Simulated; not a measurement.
# SrO3, PBE: a self-consistent calculation at fixed positions

Program: an electronic-structure code (development build), plane waves with its own PAW datasets. The cell is a crystal's, with a point defect. It was generated, and needn't be a real material.

## Input

Lengths are in Å, energies in eV and positions fractional. Keys for the starting density, mixing and convergence are left out.

```yaml
crystal:
  lattice:
    - [3.771096, -0.021383, 0.081656]
    - [-0.021383, 3.671527, 0.029515]
    - [0.081656, 0.029515, 3.793448]
  atoms:
    - { symbol: Sr, position: [0.041463, 0.997539, 0.987421] }
    - { symbol: O, position: [0.504745, 0.500045, 0.030604] }
    - { symbol: O, position: [0.020662, 0.499548, 0.459787] }
    - { symbol: O, position: [0.506397, 0.933461, 0.476982] }
kpoints:
  mp_grid: { grid: [5, 5, 5], shift: [0.0, 0.5, 0.5] }
magnetization:
  spin_polarized: false
scf:
  occupations: { method: fermi_dirac }
  lower_state_search: "off"
hamiltonian:
  pseudopotentials: { kind: paw }
  xc: pbe
basis:
  ecutwfc: 420
```

## Result

- Free energy: -5240.4109 eV per cell, -1310.1027 eV per atom (its zero depends on the PAW datasets)
- Energy extrapolated to zero smearing: -5240.3234 eV per cell
- Valence electrons: 28
- k-points at the start of the run: 63
- Spin: not polarised

Electrons near each atom are the smooth valence density's integral over a sphere (radii in Å: Sr 1.40, O 0.95). The spheres may overlap, only waves up to 11 Å⁻¹ are summed, and the values aren't ionic charges.

| Atom | Electrons |
|---|---|
| Sr 1 | 8.11 |
| O 2 | 5.28 |
| O 3 | 5.28 |
| O 4 | 5.26 |

Long-wave Fourier components of the smooth valence density, as its integral over the cell times exp(-iG·r), in electrons:

| h k l | d, Å | Re | Im |
|---|---|---|---|
| 0 0 1 | 3.790 | 1.12 | -2.42 |
| 1 0 0 | 3.768 | 0.78 | -1.82 |
| 0 1 0 | 3.671 | 0.49 | 2.04 |
| 1 0 1 | 2.732 | 0.12 | 0.05 |
| 0 1 1 | 2.659 | 0.50 | 0.02 |
| 1 -1 0 | 2.645 | 0.28 | 1.06 |
| 1 0 -1 | 2.616 | -0.07 | -1.16 |
| 0 1 -1 | 2.616 | 0.04 | -2.98 |
| 1 1 0 | 2.614 | 0.12 | -2.00 |
| 1 1 1 | 2.195 | 12.1 | 0.87 |
| 1 -1 1 | 2.189 | 12.2 | -1.83 |
| 1 -1 -1 | 2.151 | 11.3 | -3.43 |
| 1 1 -1 | 2.111 | 11.5 | -0.81 |
| 0 0 2 | 1.895 | 9.34 | 1.28 |

This state isn't known to be the ground state.
